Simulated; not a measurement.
# Li4V4O12, PBE +U: a self-consistent calculation at fixed positions

Program: an electronic-structure code (development build), plane waves with its own PAW datasets. The cell is a known structure type with other elements put in, at an estimated volume. It was generated, and needn't be a real material.

## Input

Lengths are in Å, energies in eV and positions fractional. Keys for the starting density, mixing and convergence are left out.

```yaml
crystal:
  lattice:
    - [2.57369692, 4.45777785, 0.0]
    - [-5.14739186, 5.9437038, 4.49607425]
    - [2.57369692, 1.48592595, 4.49607425]
  atoms:
    - { symbol: Li, position: [0.125, 0.625, 0.125] }
    - { symbol: Li, position: [0.625, 0.125, 0.625] }
    - { symbol: Li, position: [0.375, 0.875, 0.375] }
    - { symbol: Li, position: [0.875, 0.375, 0.875] }
    - { symbol: V, position: [0.0, 0.0, 0.0] }
    - { symbol: V, position: [0.5, 0.5, 0.5] }
    - { symbol: V, position: [0.25, 0.25, 0.25] }
    - { symbol: V, position: [0.75, 0.75, 0.75] }
    - { symbol: O, position: [0.07125, 0.17875, 0.07115] }
    - { symbol: O, position: [0.57125, 0.67875, 0.57115] }
    - { symbol: O, position: [0.0713, 0.5712, 0.6787] }
    - { symbol: O, position: [0.5713, 0.0712, 0.1787] }
    - { symbol: O, position: [0.4826, 0.375, 0.8749] }
    - { symbol: O, position: [0.9826, 0.875, 0.3749] }
    - { symbol: O, position: [0.42875, 0.32125, 0.42885] }
    - { symbol: O, position: [0.92875, 0.82125, 0.92885] }
    - { symbol: O, position: [0.4287, 0.9288, 0.8213] }
    - { symbol: O, position: [0.9287, 0.4288, 0.3213] }
    - { symbol: O, position: [0.0174, 0.125, 0.6251] }
    - { symbol: O, position: [0.5174, 0.625, 0.1251] }
kpoints:
  mp_grid: { grid: [4, 2, 4], shift: [0.5, 0.5, 0.5] }
magnetization:
  spin_polarized: true
scf:
  occupations: { method: fermi_dirac }
hamiltonian:
  pseudopotentials: { kind: paw }
  xc: pbe
  hubbard:
    projectors: all-electron-ortho-atomic
    sites: [{ species: V, l: d, u_eff: 3.01 }]
basis:
  ecutwfc: 420
```

## Result

- Free energy: -19277.8358 eV per cell, -963.8918 eV per atom (its zero depends on the PAW datasets)
- Energy extrapolated to zero smearing: -19277.8304 eV per cell
- Valence electrons: 136
- k-points at the start of the run: 16
- Spin: collinear, with every site's spin moment under 0.01 μB

Electrons near each atom are the smooth valence density's integral over a sphere (radii in Å: Li 1.40, V 1.40, O 0.95). The spheres may overlap, only waves up to 11 Å⁻¹ are summed, and the values aren't ionic charges.

| Atom | Electrons |
|---|---|
| Li 1 | 3.06 |
| Li 2 | 3.06 |
| Li 3 | 3.06 |
| Li 4 | 3.06 |
| V 5 | 13.05 |
| V 6 | 13.05 |
| V 7 | 13.05 |
| V 8 | 13.05 |
| O 9 | 5.65 |
| O 10 | 5.65 |
| O 11 | 5.65 |
| O 12 | 5.65 |
| O 13 | 5.65 |
| O 14 | 5.65 |
| O 15 | 5.65 |
| O 16 | 5.65 |
| O 17 | 5.65 |
| O 18 | 5.65 |
| O 19 | 5.65 |
| O 20 | 5.65 |

Long-wave Fourier components of the smooth valence density, as the integral over the cell of the density times exp(-iG·r), in electrons:

| h k l | d, Å | Re | Im |
|---|---|---|---|
| 0 1 1 | 4.496 | 0.04 | 0.00 |
| 1 2 1 | 3.719 | 39.7 | 0.00 |
| 1 -1 0 | 3.719 | 39.7 | 0.00 |
| 0 1 -1 | 3.719 | 39.7 | 0.00 |
| 1 0 -1 | 2.689 | 27.4 | 0.00 |
| 1 1 2 | 2.689 | 27.4 | 0.00 |
| 0 3 1 | 2.689 | 27.4 | 0.00 |
| 2 1 1 | 2.574 | 14.0 | 0.00 |
| 1 3 0 | 2.574 | 14.0 | 0.00 |
| 1 -2 1 | 2.574 | 14.0 | 0.00 |
| 0 2 2 | 2.248 | -23.0 | 0.00 |
| 2 2 2 | 2.234 | -30.8 | 0.00 |
| 2 0 0 | 2.234 | 30.8 | 0.00 |
| 1 2 -1 | 2.234 | -30.8 | 0.00 |

This state isn't known to be the ground state.
